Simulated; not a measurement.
# Sr2B4Ir4, r2SCAN: a self-consistent calculation at fixed positions

Program: an electronic-structure code (development build), plane waves with its own PAW datasets. The cell matches entry 7209434 of the Crystallography Open Database, at 0.979 times its volume per atom.

## Input

Lengths are in Å, energies in eV and positions fractional. Keys for the starting density, mixing and convergence are left out.

```yaml
crystal:
  lattice:
    - [0.0, 4.66912447, 2.99243015]
    - [5.32401337, 0.0, 2.99243015]
    - [5.32401337, 4.66912447, 0.0]
  atoms:
    - { symbol: Sr, position: [0.0, 0.0, 0.0] }
    - { symbol: Sr, position: [0.25, 0.25, 0.25] }
    - { symbol: B, position: [0.323, 0.677, 0.323] }
    - { symbol: B, position: [0.677, 0.323, 0.677] }
    - { symbol: B, position: [0.927, 0.573, 0.927] }
    - { symbol: B, position: [0.573, 0.927, 0.573] }
    - { symbol: Ir, position: [0.6302, 0.3698, 0.3698] }
    - { symbol: Ir, position: [0.3698, 0.6302, 0.6302] }
    - { symbol: Ir, position: [0.6198, 0.8802, 0.8802] }
    - { symbol: Ir, position: [0.8802, 0.6198, 0.6198] }
kpoints:
  mp_grid: { grid: [4, 4, 4], shift: [0.0, 0.5, 0.5] }
magnetization:
  spin_polarized: false
scf:
  occupations: { method: fermi_dirac }
  lower_state_search: "off"
hamiltonian:
  pseudopotentials: { kind: paw }
  xc: r2scan
basis:
  ecutwfc: 500
```

## Result

- Free energy: -55538.6101 eV per cell, -5553.8610 eV per atom (its zero depends on the PAW datasets)
- Energy extrapolated to zero smearing: -55538.5921 eV per cell
- Valence electrons: 100
- k-points at the start of the run: 15
- Spin: not polarised

Electrons near each atom are the smooth valence density's integral over a sphere (radii in Å: Sr 1.40, B 1.15, Ir 1.40). The spheres may overlap, only waves up to 11 Å⁻¹ are summed, and the values aren't ionic charges.

| Atom | Electrons |
|---|---|
| Sr 1 | 8.15 |
| Sr 2 | 8.15 |
| B 3 | 3.20 |
| B 4 | 3.20 |
| B 5 | 3.20 |
| B 6 | 3.20 |
| Ir 7 | 16.48 |
| Ir 8 | 16.48 |
| Ir 9 | 16.48 |
| Ir 10 | 16.48 |

Long-wave Fourier components of the smooth valence density, as its integral over the cell times exp(-iG·r), in electrons:

| h k l | d, Å | Re | Im |
|---|---|---|---|
| 0 0 1 | 4.555 | -13.3 | 13.3 |
| 0 1 0 | 4.555 | -13.3 | 13.3 |
| 1 0 0 | 4.555 | -13.3 | 13.3 |
| 1 1 1 | 4.555 | -13.3 | -13.3 |
| 1 1 2 | 3.510 | 3.64 | 0.00 |
| 1 -1 0 | 3.510 | 3.64 | 0.00 |
| 0 1 2 | 2.902 | 18.2 | 18.2 |
| 1 -1 -1 | 2.902 | 18.2 | 18.2 |
| 0 2 1 | 2.902 | 18.2 | 18.2 |
| 1 2 2 | 2.902 | 18.2 | -18.2 |
| 1 0 2 | 2.673 | -5.90 | -5.90 |
| 1 -1 1 | 2.673 | -5.90 | 5.90 |
| 2 0 1 | 2.673 | -5.90 | -5.90 |
| 2 1 2 | 2.673 | -5.90 | 5.90 |

This state isn't known to be the ground state.
